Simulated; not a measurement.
# La2Co2O3Te2, PBE +U: a self-consistent calculation at fixed positions

Program: an electronic-structure code (development build), plane waves with its own PAW datasets. The cell is a known structure type with other elements put in, then strained and with its atoms displaced. It was generated, and needn't be a real material.

## Input

Lengths are in Å, energies in eV and positions fractional. Keys for the starting density, mixing and convergence are left out.

```yaml
crystal:
  lattice:
    - [-0.025696, 4.197533, 0.004421]
    - [4.143501, -0.025696, -0.016929]
    - [2.097221, 2.075912, -9.509017]
  symmetry: { detect: false, time_reversal: true }
  atoms:
    - { symbol: La, position: [0.691089, 0.677221, 0.641241] }
    - { symbol: La, position: [0.302858, 0.305676, 0.368965] }
    - { symbol: Co, position: [0.94558, 0.493905, 0.991623], spin: 3.0 }
    - { symbol: Co, position: [0.516132, 0.984579, 0.001509], spin: -3.0 }
    - { symbol: O, position: [0.225736, 0.756066, 0.508078] }
    - { symbol: O, position: [0.728724, 0.194676, 0.49678] }
    - { symbol: O, position: [0.512216, 0.498577, 0.985005] }
    - { symbol: Te, position: [0.081467, 0.076043, 0.812765] }
    - { symbol: Te, position: [0.905779, 0.923032, 0.181295] }
kpoints:
  mp_grid: { grid: [5, 5, 2], shift: [0.5, 0.5, 0.5] }
magnetization:
  spin_polarized: true
scf:
  occupations: { method: fermi_dirac }
  lower_state_search: "off"
hamiltonian:
  pseudopotentials: { kind: paw }
  xc: pbe
  hubbard:
    projectors: atomic
    sites:
      - { l: d, u_eff: 3.8, site: 2 }
      - { l: d, u_eff: 3.8, site: 3 }
      - { l: p, u_eff: 2.65, site: 4 }
      - { l: p, u_eff: 2.65, site: 5 }
      - { l: p, u_eff: 2.65, site: 6 }
basis:
  ecutwfc: 420
```

## Result

- Free energy: -38417.2108 eV per cell, -4268.5790 eV per atom (its zero depends on the PAW datasets)
- Energy extrapolated to zero smearing: -38417.2103 eV per cell
- Valence electrons: 106
- k-points at the start of the run: 25
- Spin: collinear
- Total spin moment of the cell: about 0.0 μB

Electrons near each atom are the smooth valence density's integral over a sphere (radii in Å: La 1.40, Co 1.39, O 0.95, Te 1.40). The spheres may overlap, only waves up to 11 Å⁻¹ are summed, and the values aren't ionic charges. The spin moments are the program's own, from other spheres that don't overlap.

| Atom | Electrons | Spin moment, μB |
|---|---|---|
| La 1 | 8.21 | 0.00 |
| La 2 | 8.17 | 0.00 |
| Co 3 | 16.70 | 2.12 |
| Co 4 | 16.44 | -2.25 |
| O 5 | 5.69 | 0.00 |
| O 6 | 5.70 | 0.00 |
| O 7 | 5.72 | 0.02 |
| Te 8 | 14.34 | 0.00 |
| Te 9 | 14.30 | -0.01 |

Long-wave Fourier components of the smooth valence density, as its integral over the cell times exp(-iG·r), in electrons:

| h k l | d, Å | Re | Im |
|---|---|---|---|
| 0 0 1 | 9.502 | 26.1 | 2.09 |
| 0 0 2 | 4.751 | 26.7 | 1.44 |
| 1 0 0 | 4.100 | 10.1 | 7.37 |
| 1 0 1 | 4.097 | 7.55 | 8.17 |
| 0 1 1 | 4.055 | 5.46 | -0.66 |
| 0 1 0 | 4.041 | 12.8 | 0.91 |
| 1 0 -1 | 3.502 | 0.72 | 6.23 |
| 1 0 2 | 3.496 | -0.92 | 6.01 |
| 0 1 2 | 3.480 | 2.04 | -1.84 |
| 0 1 -1 | 3.455 | 1.52 | 2.60 |
| 0 0 3 | 3.167 | 9.22 | 1.61 |
| 1 -1 0 | 2.967 | -2.04 | -1.10 |
| 1 1 1 | 2.931 | -1.66 | -5.90 |
| 1 -1 -1 | 2.838 | -9.88 | -1.37 |

This state isn't known to be the ground state.
